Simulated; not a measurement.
# SnNbRh, a composed functional: a self-consistent calculation at fixed positions

Program: an electronic-structure code (development build), plane waves with its own PAW datasets. The cell matches entry 1523921 of the Crystallography Open Database, at 0.981 times its volume per atom.

## Input

Lengths are in Å, energies in eV and positions fractional. Keys for the starting density, mixing and convergence are left out.

```yaml
crystal:
  lattice:
    - [0.0, 3.04594545, 3.04594545]
    - [3.04594545, 0.0, 3.04594545]
    - [3.04594545, 3.04594545, 0.0]
  atoms:
    - { symbol: Sn, position: [0.25, 0.25, 0.25] }
    - { symbol: Nb, position: [0.0, 0.0, 0.0] }
    - { symbol: Rh, position: [0.5, 0.5, 0.5] }
kpoints:
  mp_grid: { grid: [5, 5, 5], shift: [0.0, 0.0, 0.0] }
magnetization:
  spin_polarized: false
scf:
  occupations: { method: fermi_dirac }
  lower_state_search: "off"
hamiltonian:
  pseudopotentials: { kind: paw }
  xc: { exchange: rpbe, correlation: pbe }
basis:
  ecutwfc: 420
```

## Result

- Free energy: -17000.9791 eV per cell, -5666.9930 eV per atom (its zero depends on the PAW datasets)
- Energy extrapolated to zero smearing: -17000.9219 eV per cell
- Valence electrons: 44
- k-points at the start of the run: 10
- Spin: not polarised

Electrons near each atom are the smooth valence density's integral over a sphere (radii in Å: Sn 1.40, Nb 1.40, Rh 1.40). The spheres may overlap, only waves up to 11 Å⁻¹ are summed, and the values aren't ionic charges.

| Atom | Electrons |
|---|---|
| Sn 1 | 12.92 |
| Nb 2 | 11.39 |
| Rh 3 | 16.38 |

Long-wave Fourier components of the smooth valence density, as its integral over the cell times exp(-iG·r), in electrons:

| h k l | d, Å | Re | Im |
|---|---|---|---|
| 1 1 1 | 3.517 | -4.18 | 9.22 |
| 0 1 0 | 3.517 | -4.18 | -9.22 |
| 1 0 0 | 3.517 | -4.18 | -9.22 |
| 0 0 1 | 3.517 | -4.18 | -9.22 |
| 0 1 1 | 3.046 | 9.40 | 0.00 |
| 1 0 1 | 3.046 | 9.40 | 0.00 |
| 1 1 0 | 3.046 | 9.40 | 0.00 |
| 1 2 1 | 2.154 | 17.4 | 0.00 |
| 2 1 1 | 2.154 | 17.4 | 0.00 |
| 0 1 -1 | 2.154 | 17.4 | 0.00 |
| 1 0 -1 | 2.154 | 17.4 | 0.00 |
| 1 1 2 | 2.154 | 17.4 | 0.00 |
| 1 -1 0 | 2.154 | 17.4 | 0.00 |
| 0 1 2 | 1.837 | -2.61 | 4.53 |

This state isn't known to be the ground state.
